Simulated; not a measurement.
# S4Cs2Pd3, PBE0: a self-consistent calculation at fixed positions

Program: an electronic-structure code (development build), plane waves with its own PAW datasets. The cell matches entry 1534322 of the Crystallography Open Database, at 0.978 times its volume per atom.

## Input

Lengths are in Å, energies in eV and positions fractional. Keys for the starting density, mixing and convergence are left out.

```yaml
crystal:
  lattice:
    - [3.112636, 0.0, 5.267379]
    - [3.113876, -6.957218, 0.0]
    - [3.115117, 0.0, -5.267379]
  atoms:
    - { symbol: S, position: [0.557, 0.214, 0.22] }
    - { symbol: S, position: [0.229, 0.214, 0.566] }
    - { symbol: S, position: [0.443, 0.786, 0.78] }
    - { symbol: S, position: [0.771, 0.786, 0.434] }
    - { symbol: Cs, position: [0.163, 0.674, 0.163] }
    - { symbol: Cs, position: [0.837, 0.326, 0.837] }
    - { symbol: Pd, position: [0.5, 0.0, 0.5] }
    - { symbol: Pd, position: [0.0, 0.0, 0.5] }
    - { symbol: Pd, position: [0.5, 0.0, 0.0] }
kpoints:
  mp_grid: { grid: [2, 2, 2], shift: [0, 0, 0] }
magnetization:
  spin_polarized: false
scf:
  occupations: { method: cold, width: 0.0262 }
hamiltonian:
  pseudopotentials: { kind: paw }
  xc: pbe0
basis:
  ecutwfc: 420
```

## Result

The hybrid ran on the mesh above. Its free energy and density were then corrected to a 4×3×4 mesh, by adding the change that a PBE run showed between the two meshes.

- Free energy: -35892.5250 eV per cell, -3988.0583 eV per atom (its zero depends on the PAW datasets)
- Valence electrons: 96
- k-points at the start of the run: 6
- Spin: not polarised

Electrons near each atom are the smooth valence density's integral over a sphere (radii in Å: S 1.32, Cs 1.40, Pd 1.40). The spheres may overlap, only waves up to 11 Å⁻¹ are summed, and the values aren't ionic charges.

| Atom | Electrons |
|---|---|
| S 1 | 5.53 |
| S 2 | 5.53 |
| S 3 | 5.53 |
| S 4 | 5.53 |
| Cs 5 | 6.69 |
| Cs 6 | 6.69 |
| Pd 7 | 17.65 |
| Pd 8 | 17.58 |
| Pd 9 | 17.69 |

Long-wave Fourier components of the smooth valence density, as the integral over the cell of the density times exp(-iG·r), in electrons:

| h k l | d, Å | Re | Im |
|---|---|---|---|
| 0 1 0 | 6.957 | 47.5 | 0.00 |
| 1 0 -1 | 5.267 | -13.1 | 0.00 |
| 0 1 1 | 5.003 | -15.8 | 0.00 |
| 0 0 1 | 5.003 | -15.8 | 0.00 |
| 1 1 0 | 5.002 | -16.4 | 0.00 |
| 1 0 0 | 5.002 | -16.4 | 0.00 |
| 1 1 -1 | 4.199 | -20.5 | 0.00 |
| 1 -1 -1 | 4.199 | -20.5 | 0.00 |
| 0 2 1 | 3.508 | -18.0 | 0.00 |
| 0 1 -1 | 3.508 | -18.0 | 0.00 |
| 1 2 0 | 3.507 | -17.7 | 0.00 |
| 1 -1 0 | 3.507 | -17.7 | 0.00 |
| 0 2 0 | 3.479 | 22.4 | 0.00 |
| 1 1 1 | 3.114 | 5.47 | 0.00 |

This state isn't known to be the ground state.
